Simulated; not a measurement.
# Ni8Ce2Cd2, r2SCAN: a self-consistent calculation at fixed positions

Program: an electronic-structure code (development build), plane waves with its own PAW datasets. The cell is strained, with displaced atoms. It was generated, and needn't be a real material.

## Input

Lengths are in Å, energies in eV and positions fractional. Keys for the starting density, mixing and convergence are left out.

```yaml
crystal:
  lattice:
    - [-3.520995, -0.057663, 3.598269]
    - [3.454855, -0.004848, 3.532129]
    - [0.052815, 7.251579, -0.062512]
  atoms:
    - { symbol: Ni, position: [0.00052, 0.248415, 0.623795] }
    - { symbol: Ni, position: [0.508133, 0.75465, 0.127402] }
    - { symbol: Ni, position: [0.242932, 0.49339, 0.868843] }
    - { symbol: Ni, position: [0.746094, 0.998207, 0.369777] }
    - { symbol: Ni, position: [0.250458, 0.998935, 0.381749] }
    - { symbol: Ni, position: [0.745689, 0.512417, 0.8774] }
    - { symbol: Ni, position: [0.008208, 0.743538, 0.62502] }
    - { symbol: Ni, position: [0.497692, 0.262489, 0.131872] }
    - { symbol: Ce, position: [0.991513, 0.501936, 0.252965] }
    - { symbol: Ce, position: [0.504149, 0.99342, 0.752122] }
    - { symbol: Cd, position: [0.004994, 0.00379, 0.999835] }
    - { symbol: Cd, position: [0.499745, 0.498204, 0.501264] }
kpoints:
  mp_grid: { grid: [4, 4, 3], shift: [0.5, 0.5, 0.5] }
magnetization:
  spin_polarized: false
scf:
  occupations: { method: fermi_dirac }
  lower_state_search: standard
hamiltonian:
  pseudopotentials: { kind: paw }
  xc: r2scan
basis:
  ecutwfc: 500
```

## Result

- Free energy: -76481.5643 eV per cell, -6373.4637 eV per atom (its zero depends on the PAW datasets)
- Energy extrapolated to zero smearing: -76481.4196 eV per cell
- Valence electrons: 208
- k-points at the start of the run: 24
- Spin: not polarised

Electrons near each atom are the smooth valence density's integral over a sphere (radii in Å: Ni 1.38, Ce 1.40, Cd 1.40). The spheres may overlap, only waves up to 11 Å⁻¹ are summed, and the values aren't ionic charges.

| Atom | Electrons |
|---|---|
| Ni 1 | 17.78 |
| Ni 2 | 17.78 |
| Ni 3 | 17.76 |
| Ni 4 | 17.79 |
| Ni 5 | 17.77 |
| Ni 6 | 17.78 |
| Ni 7 | 17.80 |
| Ni 8 | 17.77 |
| Ce 9 | 9.39 |
| Ce 10 | 9.39 |
| Cd 11 | 18.83 |
| Cd 12 | 18.84 |

Long-wave Fourier components of the smooth valence density, as its integral over the cell times exp(-iG·r), in electrons:

| h k l | d, Å | Re | Im |
|---|---|---|---|
| 0 0 1 | 7.250 | -1.25 | -0.21 |
| 1 0 0 | 5.032 | -0.18 | -0.19 |
| 0 1 0 | 4.940 | -1.24 | 0.76 |
| 1 0 -1 | 4.179 | -13.5 | -28.6 |
| 1 0 1 | 4.091 | -8.31 | 32.5 |
| 0 1 -1 | 4.085 | -10.7 | 30.1 |
| 0 1 1 | 4.079 | -12.2 | -29.2 |
| 0 0 2 | 3.625 | 16.2 | 0.10 |
| 1 1 0 | 3.564 | 15.6 | -0.99 |
| 1 -1 0 | 3.487 | 19.8 | -0.04 |
| 1 1 -1 | 3.221 | -1.71 | -0.35 |
| 1 1 1 | 3.177 | -1.06 | -1.57 |
| 1 -1 -1 | 3.161 | 3.85 | 1.12 |
| 1 -1 1 | 3.125 | 2.48 | -0.11 |

This state isn't known to be the ground state.
